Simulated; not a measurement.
# Pr4Sn2S10, PBE: a self-consistent calculation at fixed positions

Program: an electronic-structure code (development build), plane waves with its own PAW datasets. The cell is strained, with displaced atoms. It was generated, and needn't be a real material.

## Input

Lengths are in Å, energies in eV and positions fractional. Keys for the starting density, mixing and convergence are left out.

```yaml
crystal:
  lattice:
    - [7.956053, 0.205934, 0.153006]
    - [0.295345, 10.866328, 0.120175]
    - [0.077216, 0.042288, 4.067137]
  atoms:
    - { symbol: Pr, position: [0.428707, 0.209892, 0.480032] }
    - { symbol: Pr, position: [0.539251, 0.863717, 0.473265] }
    - { symbol: Pr, position: [0.900122, 0.322522, 0.51282] }
    - { symbol: Pr, position: [0.084209, 0.675716, 0.503207] }
    - { symbol: Sn, position: [0.028894, 0.994475, 0.032926] }
    - { symbol: Sn, position: [0.515527, 0.497607, 0.019359] }
    - { symbol: S, position: [0.779418, 0.054162, 0.503686] }
    - { symbol: S, position: [0.201174, 0.916308, 0.53156] }
    - { symbol: S, position: [0.332012, 0.428946, 0.555183] }
    - { symbol: S, position: [0.661648, 0.556936, 0.492705] }
    - { symbol: S, position: [0.166047, 0.194795, 0.988535] }
    - { symbol: S, position: [0.821034, 0.814306, 0.061059] }
    - { symbol: S, position: [0.608521, 0.285399, 0.974326] }
    - { symbol: S, position: [0.338881, 0.728186, 0.992616] }
    - { symbol: S, position: [0.519652, 0.993241, 0.995415] }
    - { symbol: S, position: [0.962906, 0.486111, 0.986474] }
kpoints:
  mp_grid: { grid: [3, 2, 5], shift: [0.5, 0.5, 0.0] }
magnetization:
  spin_polarized: false
scf:
  occupations: { method: fermi_dirac }
  lower_state_search: "off"
hamiltonian:
  pseudopotentials: { kind: paw }
  xc: pbe
basis:
  ecutwfc: 420
```

## Result

- Free energy: -48824.1062 eV per cell, -3051.5066 eV per atom (its zero depends on the PAW datasets)
- Energy extrapolated to zero smearing: -48823.2030 eV per cell
- Valence electrons: 140
- k-points at the start of the run: 15
- Spin: not polarised

Electrons near each atom are the smooth valence density's integral over a sphere (radii in Å: Pr 1.40, Sn 1.40, S 1.32). The spheres may overlap, only waves up to 11 Å⁻¹ are summed, and the values aren't ionic charges.

| Atom | Electrons |
|---|---|
| Pr 1 | 10.55 |
| Pr 2 | 10.62 |
| Pr 3 | 10.34 |
| Pr 4 | 10.30 |
| Sn 5 | 12.19 |
| Sn 6 | 12.38 |
| S 7 | 5.24 |
| S 8 | 5.42 |
| S 9 | 5.45 |
| S 10 | 5.39 |
| S 11 | 5.35 |
| S 12 | 5.28 |
| S 13 | 5.55 |
| S 14 | 5.31 |
| S 15 | 5.53 |
| S 16 | 5.33 |

Long-wave Fourier components of the smooth valence density, as its integral over the cell times exp(-iG·r), in electrons:

| h k l | d, Å | Re | Im |
|---|---|---|---|
| 0 1 0 | 10.853 | 2.16 | -2.13 |
| 1 0 0 | 7.943 | -7.38 | -1.21 |
| 1 1 0 | 6.577 | 10.8 | 0.31 |
| 1 -1 0 | 6.256 | 3.34 | -6.15 |
| 0 2 0 | 5.427 | 7.68 | 10.1 |
| 1 2 0 | 4.595 | -7.79 | 1.40 |
| 1 -2 0 | 4.375 | 6.65 | 10.3 |
| 0 0 1 | 4.064 | -3.66 | -2.75 |
| 2 0 0 | 3.972 | 28.3 | -3.08 |
| 0 1 1 | 3.831 | 3.84 | -2.25 |
| 2 1 0 | 3.795 | 10.7 | -6.31 |
| 0 1 -1 | 3.781 | -1.67 | 4.39 |
| 1 0 1 | 3.674 | 3.81 | 0.85 |
| 2 -1 0 | 3.668 | -13.1 | -3.76 |

This state isn't known to be the ground state.
